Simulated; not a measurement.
# Rb2Au2O4, Hartree-Fock: a self-consistent calculation at fixed positions

Program: an electronic-structure code (development build), plane waves with its own PAW datasets. The cell is strained, with displaced atoms. It was generated, and needn't be a real material.

## Input

Lengths are in Å, energies in eV and positions fractional. Keys for the starting density, mixing and convergence are left out.

```yaml
crystal:
  lattice:
    - [4.324003, 0.115265, -0.06768]
    - [2.006546, -5.900818, -0.088594]
    - [0.088458, -0.053062, -5.962011]
  atoms:
    - { symbol: Rb, position: [0.315014, 0.39041, 0.752247] }
    - { symbol: Rb, position: [0.699502, 0.611384, 0.271264] }
    - { symbol: Au, position: [0.008443, 0.99545, 0.754618] }
    - { symbol: Au, position: [0.986317, 0.99485, 0.242211] }
    - { symbol: O, position: [0.106433, 0.756454, 0.003361] }
    - { symbol: O, position: [0.86598, 0.237498, 0.492499] }
    - { symbol: O, position: [0.873546, 0.244883, 0.996181] }
    - { symbol: O, position: [0.107633, 0.746272, 0.489682] }
kpoints:
  mp_grid: { grid: [3, 2, 2], shift: [0, 0, 0] }
magnetization:
  spin_polarized: false
scf:
  occupations: { method: cold, width: 0.0172 }
hamiltonian:
  pseudopotentials: { kind: paw }
  xc: hf
basis:
  ecutwfc: 420
```

## Result

The hybrid ran on the mesh above. Its free energy and density were then corrected to a 4×3×3 mesh, by adding the change that a PBE run showed between the two meshes.

- Free energy: -34719.9994 eV per cell, -4339.9999 eV per atom (its zero depends on the PAW datasets)
- Valence electrons: 80
- k-points at the start of the run: 8
- Spin: not polarised

Electrons near each atom are the smooth valence density's integral over a sphere (radii in Å: Rb 1.40, Au 1.40, O 0.95). The spheres may overlap, only waves up to 11 Å⁻¹ are summed, and the values aren't ionic charges.

| Atom | Electrons |
|---|---|
| Rb 1 | 7.54 |
| Rb 2 | 7.56 |
| Au 3 | 17.82 |
| Au 4 | 17.94 |
| O 5 | 5.74 |
| O 6 | 5.70 |
| O 7 | 5.70 |
| O 8 | 5.69 |

Long-wave Fourier components of the smooth valence density, as the integral over the cell of the density times exp(-iG·r), in electrons:

| h k l | d, Å | Re | Im |
|---|---|---|---|
| 0 0 1 | 5.959 | 0.41 | -0.57 |
| 0 1 0 | 5.951 | 22.4 | 1.06 |
| 0 1 1 | 4.252 | 9.72 | -0.60 |
| 0 1 -1 | 4.171 | -6.13 | -0.45 |
| 1 0 0 | 4.130 | 39.9 | 1.79 |
| 1 1 0 | 3.992 | 38.9 | 2.92 |
| 1 0 1 | 3.432 | 12.1 | -1.55 |
| 1 1 1 | 3.372 | -5.90 | 0.39 |
| 1 0 -1 | 3.358 | -9.17 | -0.01 |
| 1 1 -1 | 3.264 | 7.83 | 0.00 |
| 1 -1 0 | 3.002 | 18.4 | -1.19 |
| 0 0 2 | 2.979 | -12.9 | 1.81 |
| 0 2 0 | 2.976 | 6.22 | 0.53 |
| 1 2 0 | 2.847 | 16.6 | -0.10 |

This state isn't known to be the ground state.
